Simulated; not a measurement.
# B2Al2Sr3, HSE06: a self-consistent calculation at fixed positions

Program: an electronic-structure code (development build), plane waves with its own PAW datasets. The cell is a known structure type with other elements put in, then strained and with its atoms displaced. It was generated, and needn't be a real material.

## Input

Lengths are in Å, energies in eV and positions fractional. Keys for the starting density, mixing and convergence are left out.

```yaml
crystal:
  lattice:
    - [-0.084088, 0.091002, 4.775659]
    - [3.952809, 0.123527, -0.07093]
    - [2.306644, 9.329635, -2.244204]
  atoms:
    - { symbol: B, position: [0.359256, 0.634904, 0.723006] }
    - { symbol: B, position: [0.652581, 0.351977, 0.277428] }
    - { symbol: Al, position: [0.424307, 0.068262, 0.862674] }
    - { symbol: Al, position: [0.560969, 0.940234, 0.125571] }
    - { symbol: Sr, position: [0.011008, 0.497717, 0.008403] }
    - { symbol: Sr, position: [0.185714, 0.808059, 0.375982] }
    - { symbol: Sr, position: [0.818978, 0.175006, 0.633994] }
kpoints:
  mp_grid: { grid: [3, 3, 1], shift: [0, 0, 0] }
magnetization:
  spin_polarized: false
scf:
  occupations: { method: cold, width: 0.0607 }
hamiltonian:
  pseudopotentials: { kind: paw }
  xc: hse06
basis:
  ecutwfc: 420
```

## Result

The hybrid ran on the mesh above. Its free energy and density were then corrected to a 4×5×2 mesh, by adding the change that a PBE run showed between the two meshes.

- Free energy: -12025.8602 eV per cell, -1717.9800 eV per atom (its zero depends on the PAW datasets)
- Valence electrons: 42
- k-points at the start of the run: 5
- Spin: not polarised

Electrons near each atom are the smooth valence density's integral over a sphere (radii in Å: B 1.15, Al 1.40, Sr 1.40). The spheres may overlap, only waves up to 11 Å⁻¹ are summed, and the values aren't ionic charges.

| Atom | Electrons |
|---|---|
| B 1 | 2.34 |
| B 2 | 2.28 |
| Al 3 | 2.16 |
| Al 4 | 2.11 |
| Sr 5 | 8.06 |
| Sr 6 | 8.00 |
| Sr 7 | 8.02 |

Long-wave Fourier components of the smooth valence density, as its integral over the cell times exp(-iG·r), in electrons:

| h k l | d, Å | Re | Im |
|---|---|---|---|
| 0 0 1 | 9.294 | -0.83 | 0.06 |
| 1 0 0 | 4.666 | 6.76 | -0.63 |
| 0 0 2 | 4.647 | 1.53 | -0.68 |
| 1 0 -1 | 4.577 | 6.01 | 0.09 |
| 0 1 1 | 3.910 | -1.96 | 0.24 |
| 1 0 1 | 3.855 | -2.44 | -0.47 |
| 0 1 0 | 3.811 | -1.51 | 0.00 |
| 1 0 -2 | 3.709 | -2.48 | -0.37 |
| 0 1 2 | 3.427 | -11.6 | 0.71 |
| 0 1 -1 | 3.236 | -11.3 | -1.04 |
| 0 0 3 | 3.098 | 12.7 | -1.57 |
| 1 -1 -1 | 3.098 | 6.52 | -0.49 |
| 1 0 2 | 2.991 | 13.8 | -1.37 |
| 1 1 0 | 2.986 | 6.31 | 0.56 |

This state isn't known to be the ground state.
